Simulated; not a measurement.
# O6Pb2TeY, r2SCAN: a self-consistent calculation at fixed positions

Program: an electronic-structure code (development build), plane waves with its own PAW datasets. The cell is a known structure type with other elements put in, then strained and with its atoms displaced. It was generated, and needn't be a real material.

## Input

Lengths are in Å, energies in eV and positions fractional. Keys for the starting density, mixing and convergence are left out.

```yaml
crystal:
  lattice:
    - [-0.000153, 4.15555, 4.155577]
    - [4.156488, -0.000364, 4.155788]
    - [4.157422, 4.156695, -0.001298]
  atoms:
    - { symbol: O, position: [0.749513, 0.258134, 0.260805] }
    - { symbol: O, position: [0.256959, 0.743848, 0.251386] }
    - { symbol: O, position: [0.256117, 0.744541, 0.722107] }
    - { symbol: O, position: [0.731652, 0.259398, 0.750798] }
    - { symbol: O, position: [0.256798, 0.271364, 0.74178] }
    - { symbol: O, position: [0.717651, 0.739553, 0.277051] }
    - { symbol: Pb, position: [0.251595, 0.236724, 0.249227] }
    - { symbol: Pb, position: [0.768636, 0.740853, 0.73559] }
    - { symbol: Te, position: [0.502699, 0.502266, 0.501566] }
    - { symbol: "Y", position: [0.013276, 0.00762, 0.99244] }
kpoints:
  mp_grid: { grid: [4, 4, 4], shift: [0.0, 0.0, 0.0] }
magnetization:
  spin_polarized: false
scf:
  occupations: { method: fermi_dirac, width: 0.0935 }
  lower_state_search: "off"
hamiltonian:
  pseudopotentials: { kind: paw }
  xc: r2scan
basis:
  ecutwfc: 500
```

## Result

- Free energy: -38108.8531 eV per cell, -3810.8853 eV per atom (its zero depends on the PAW datasets)
- Energy extrapolated to zero smearing: -38108.8058 eV per cell
- Valence electrons: 91
- k-points at the start of the run: 36
- Spin: not polarised

Electrons near each atom are the smooth valence density's integral over a sphere (radii in Å: O 0.95, Pb 1.40, Te 1.40, Y 1.40). The spheres may overlap, only waves up to 11 Å⁻¹ are summed, and the values aren't ionic charges.

| Atom | Electrons |
|---|---|
| O 1 | 5.72 |
| O 2 | 5.73 |
| O 3 | 5.77 |
| O 4 | 5.74 |
| O 5 | 5.76 |
| O 6 | 5.77 |
| Pb 7 | 11.74 |
| Pb 8 | 11.74 |
| Te 9 | 15.00 |
| Y 10 | 9.29 |

Long-wave Fourier components of the smooth valence density, as its integral over the cell times exp(-iG·r), in electrons:

| h k l | d, Å | Re | Im |
|---|---|---|---|
| 0 0 1 | 4.801 | -7.90 | 0.43 |
| 0 1 0 | 4.799 | -6.28 | -0.14 |
| 1 0 0 | 4.799 | -5.80 | -0.64 |
| 1 1 1 | 4.799 | -8.10 | -0.23 |
| 0 1 1 | 4.157 | 9.96 | -4.16 |
| 1 1 0 | 4.156 | 9.98 | -1.90 |
| 1 0 1 | 4.156 | 9.68 | 0.03 |
| 1 0 -1 | 2.940 | 19.9 | -2.54 |
| 0 1 -1 | 2.939 | 19.8 | -0.95 |
| 1 1 2 | 2.939 | 19.9 | -0.63 |
| 1 -1 0 | 2.939 | 19.6 | -1.44 |
| 1 2 1 | 2.939 | 19.9 | 0.94 |
| 2 1 1 | 2.938 | 19.8 | -2.50 |
| 0 1 2 | 2.507 | -1.07 | 0.96 |

This state isn't known to be the ground state.
